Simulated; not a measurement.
# K4P6, a composed functional: a self-consistent calculation at fixed positions

Program: an electronic-structure code (development build), plane waves with its own PAW datasets. The cell is a known structure type with other elements put in, at an estimated volume. It was generated, and needn't be a real material.

## Input

Lengths are in Å, energies in eV and positions fractional. Keys for the starting density, mixing and convergence are left out.

```yaml
crystal:
  lattice:
    - [-4.721092, 0.0, 4.412098]
    - [4.721092, 0.0, 4.412098]
    - [0.0, 7.163661, 4.412098]
  atoms:
    - { symbol: K, position: [0.718, 0.282, 0.0] }
    - { symbol: K, position: [0.282, 0.718, 0.0] }
    - { symbol: K, position: [0.75, 0.25, 0.5] }
    - { symbol: K, position: [0.25, 0.75, 0.5] }
    - { symbol: P, position: [0.1333, 0.1333, 0.147] }
    - { symbol: P, position: [0.2803, 0.2803, 0.853] }
    - { symbol: P, position: [0.8667, 0.8667, 0.853] }
    - { symbol: P, position: [0.7197, 0.7197, 0.147] }
    - { symbol: P, position: [0.8519, 0.8519, 0.2962] }
    - { symbol: P, position: [0.1481, 0.1481, 0.7038] }
kpoints:
  mp_grid: { grid: [3, 3, 3], shift: [0.5, 0.5, 0.5] }
magnetization:
  spin_polarized: false
scf:
  occupations: { method: fermi_dirac }
  lower_state_search: "off"
hamiltonian:
  pseudopotentials: { kind: paw }
  xc: { exchange: { rpw86: 0.75, rpbe: 0.25 }, correlation: lda }
basis:
  ecutwfc: 420
```

## Result

- Free energy: -10987.2481 eV per cell, -1098.7248 eV per atom (its zero depends on the PAW datasets)
- Energy extrapolated to zero smearing: -10987.2472 eV per cell
- Valence electrons: 66
- k-points at the start of the run: 8
- Spin: not polarised

Electrons near each atom are the smooth valence density's integral over a sphere (radii in Å: K 1.40, P 1.39). The spheres may overlap, only waves up to 11 Å⁻¹ are summed, and the values aren't ionic charges.

| Atom | Electrons |
|---|---|
| K 1 | 7.84 |
| K 2 | 7.84 |
| K 3 | 7.82 |
| K 4 | 7.82 |
| P 5 | 4.87 |
| P 6 | 4.87 |
| P 7 | 4.87 |
| P 8 | 4.87 |
| P 9 | 4.85 |
| P 10 | 4.85 |

Long-wave Fourier components of the smooth valence density, as its integral over the cell times exp(-iG·r), in electrons:

| h k l | d, Å | Re | Im |
|---|---|---|---|
| 0 0 1 | 7.164 | 7.82 | 0.00 |
| 0 1 0 | 5.879 | 5.45 | 0.00 |
| 0 1 1 | 5.879 | 5.45 | 0.00 |
| 1 0 0 | 5.879 | 5.45 | 0.00 |
| 1 0 1 | 5.879 | 5.45 | 0.00 |
| 1 -1 0 | 4.721 | -5.79 | 0.00 |
| 1 1 1 | 4.412 | -4.79 | 0.00 |
| 1 -1 1 | 3.942 | 5.96 | 0.00 |
| 1 -1 -1 | 3.942 | 5.96 | 0.00 |
| 0 1 2 | 3.838 | -7.09 | 0.00 |
| 0 1 -1 | 3.838 | -7.09 | 0.00 |
| 1 0 2 | 3.838 | -7.09 | 0.00 |
| 1 0 -1 | 3.838 | -7.09 | 0.00 |
| 1 1 0 | 3.757 | 16.5 | 0.00 |

This state isn't known to be the ground state.
